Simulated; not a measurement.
# Sc2Gd2Si2, PBE +U: a self-consistent calculation at fixed positions

Program: an electronic-structure code (development build), plane waves with its own PAW datasets. The cell is a known structure type with other elements put in, at an estimated volume. It was generated, and needn't be a real material.

## Input

Lengths are in Å, energies in eV and positions fractional. Keys for the starting density, mixing and convergence are left out.

```yaml
crystal:
  lattice:
    - [0.0, 4.27358685, 0.0]
    - [4.27358685, 0.0, 0.0]
    - [2.13679393, 2.13679393, -7.85066339]
  atoms:
    - { symbol: Sc, position: [0.5, 0.0, 0.0] }
    - { symbol: Sc, position: [0.0, 0.5, 0.0] }
    - { symbol: Gd, position: [0.326, 0.326, 0.348] }
    - { symbol: Gd, position: [0.674, 0.674, 0.652] }
    - { symbol: Si, position: [0.124, 0.124, 0.752] }
    - { symbol: Si, position: [0.876, 0.876, 0.248] }
kpoints:
  mp_grid: { grid: [5, 5, 3], shift: [0.0, 0.0, 0.5] }
magnetization:
  spin_polarized: true
scf:
  occupations: { method: gaussian, width: 0.1987 }
hamiltonian:
  pseudopotentials: { kind: paw }
  xc: pbe
  hubbard:
    projectors: all-electron-ortho-atomic
    sites: [{ species: Gd, l: f, u_eff: 5.48 }]
basis:
  ecutwfc: 420
```

## Result

- Free energy: -24211.4017 eV per cell, -4035.2336 eV per atom (its zero depends on the PAW datasets)
- Energy extrapolated to zero smearing: -24211.3604 eV per cell
- Valence electrons: 66
- k-points at the start of the run: 24
- Spin: collinear
- Total spin moment of the cell: about 15.8 μB

Electrons near each atom are the smooth valence density's integral over a sphere (radii in Å: Sc 1.40, Gd 1.40, Si 1.40). The spheres may overlap, only waves up to 11 Å⁻¹ are summed, and the values aren't ionic charges. The spin moments are the program's own, from other spheres that don't overlap.

| Atom | Electrons | Spin moment, μB |
|---|---|---|
| Sc 1 | 9.58 | 0.14 |
| Sc 2 | 9.58 | 0.14 |
| Gd 3 | 15.64 | 7.29 |
| Gd 4 | 15.64 | 7.29 |
| Si 5 | 3.30 | -0.07 |
| Si 6 | 3.30 | -0.07 |

Long-wave Fourier components of the smooth valence density, as its integral over the cell times exp(-iG·r), in electrons:

| h k l | d, Å | Re | Im |
|---|---|---|---|
| 0 0 1 | 7.851 | 1.21 | 0.00 |
| 0 1 0 | 4.124 | -8.95 | 0.00 |
| 0 1 1 | 4.124 | -8.95 | 0.00 |
| 1 0 0 | 4.124 | -8.95 | 0.00 |
| 1 0 1 | 4.124 | -8.95 | 0.00 |
| 0 0 2 | 3.925 | 2.92 | 0.00 |
| 0 1 2 | 3.310 | 20.1 | 0.00 |
| 0 1 -1 | 3.310 | 20.1 | 0.00 |
| 1 0 2 | 3.310 | 20.1 | 0.00 |
| 1 0 -1 | 3.310 | 20.1 | 0.00 |
| 1 -1 0 | 3.022 | 10.5 | 0.00 |
| 1 1 1 | 3.022 | 10.5 | 0.00 |
| 1 1 0 | 2.820 | -23.1 | 0.00 |
| 1 -1 1 | 2.820 | -23.1 | 0.00 |

This state isn't known to be the ground state.
